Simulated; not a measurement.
# K2MnTe2O6, r2SCAN: a self-consistent calculation at fixed positions

Program: an electronic-structure code (development build), plane waves with its own PAW datasets. The cell is a known structure type with other elements put in, at an estimated volume. It was generated, and needn't be a real material.

## Input

Lengths are in Å, energies in eV and positions fractional. Keys for the starting density, mixing and convergence are left out.

```yaml
crystal:
  lattice:
    - [2.91079, 5.041634, 0.0]
    - [-2.91079, 5.041634, 0.0]
    - [0.0, -3.361089, 6.451255]
  atoms:
    - { symbol: K, position: [0.19504, 0.19504, 0.58512] }
    - { symbol: K, position: [0.80496, 0.80496, 0.41488] }
    - { symbol: Mn, position: [0.0, 0.0, 0.0] }
    - { symbol: Te, position: [0.62803, 0.62803, 0.88409] }
    - { symbol: Te, position: [0.37197, 0.37197, 0.11591] }
    - { symbol: O, position: [0.74849, 0.27419, 0.77117] }
    - { symbol: O, position: [0.74849, 0.74849, 0.77117] }
    - { symbol: O, position: [0.27419, 0.74849, 0.77117] }
    - { symbol: O, position: [0.25151, 0.72581, 0.22883] }
    - { symbol: O, position: [0.72581, 0.25151, 0.22883] }
    - { symbol: O, position: [0.25151, 0.25151, 0.22883] }
kpoints:
  mp_grid: { grid: [4, 4, 3], shift: [0.0, 0.0, 0.5] }
magnetization:
  spin_polarized: false
scf:
  occupations: { method: fermi_dirac }
  lower_state_search: "off"
hamiltonian:
  pseudopotentials: { kind: paw }
  xc: r2scan
basis:
  ecutwfc: 500
```

## Result

- Free energy: -24385.8751 eV per cell, -2216.8977 eV per atom (its zero depends on the PAW datasets)
- Energy extrapolated to zero smearing: -24385.7463 eV per cell
- Valence electrons: 101
- k-points at the start of the run: 17
- Spin: not polarised

Electrons near each atom are the smooth valence density's integral over a sphere (radii in Å: K 1.40, Mn 1.40, Te 1.40, O 0.95). The spheres may overlap, only waves up to 11 Å⁻¹ are summed, and the values aren't ionic charges.

| Atom | Electrons |
|---|---|
| K 1 | 7.82 |
| K 2 | 7.82 |
| Mn 3 | 13.89 |
| Te 4 | 15.75 |
| Te 5 | 15.75 |
| O 6 | 5.83 |
| O 7 | 5.83 |
| O 8 | 5.83 |
| O 9 | 5.83 |
| O 10 | 5.83 |
| O 11 | 5.83 |

Long-wave Fourier components of the smooth valence density, as its integral over the cell times exp(-iG·r), in electrons:

| h k l | d, Å | Re | Im |
|---|---|---|---|
| 0 0 1 | 6.451 | 25.5 | 0.00 |
| 0 1 0 | 4.879 | -1.72 | 0.00 |
| 1 0 0 | 4.879 | -1.72 | 0.00 |
| 1 1 -1 | 4.879 | -1.72 | 0.00 |
| 0 1 -1 | 4.471 | 11.7 | 0.00 |
| 1 0 -1 | 4.471 | 11.7 | 0.00 |
| 1 1 0 | 4.471 | 11.7 | 0.00 |
| 0 1 1 | 3.491 | -17.3 | 0.00 |
| 1 1 -2 | 3.491 | -17.3 | 0.00 |
| 1 0 1 | 3.491 | -17.3 | 0.00 |
| 0 0 2 | 3.226 | -9.05 | 0.00 |
| 0 1 -2 | 3.070 | 36.2 | 0.00 |
| 1 0 -2 | 3.070 | 36.2 | 0.00 |
| 1 1 1 | 3.070 | 36.2 | 0.00 |

This state isn't known to be the ground state.
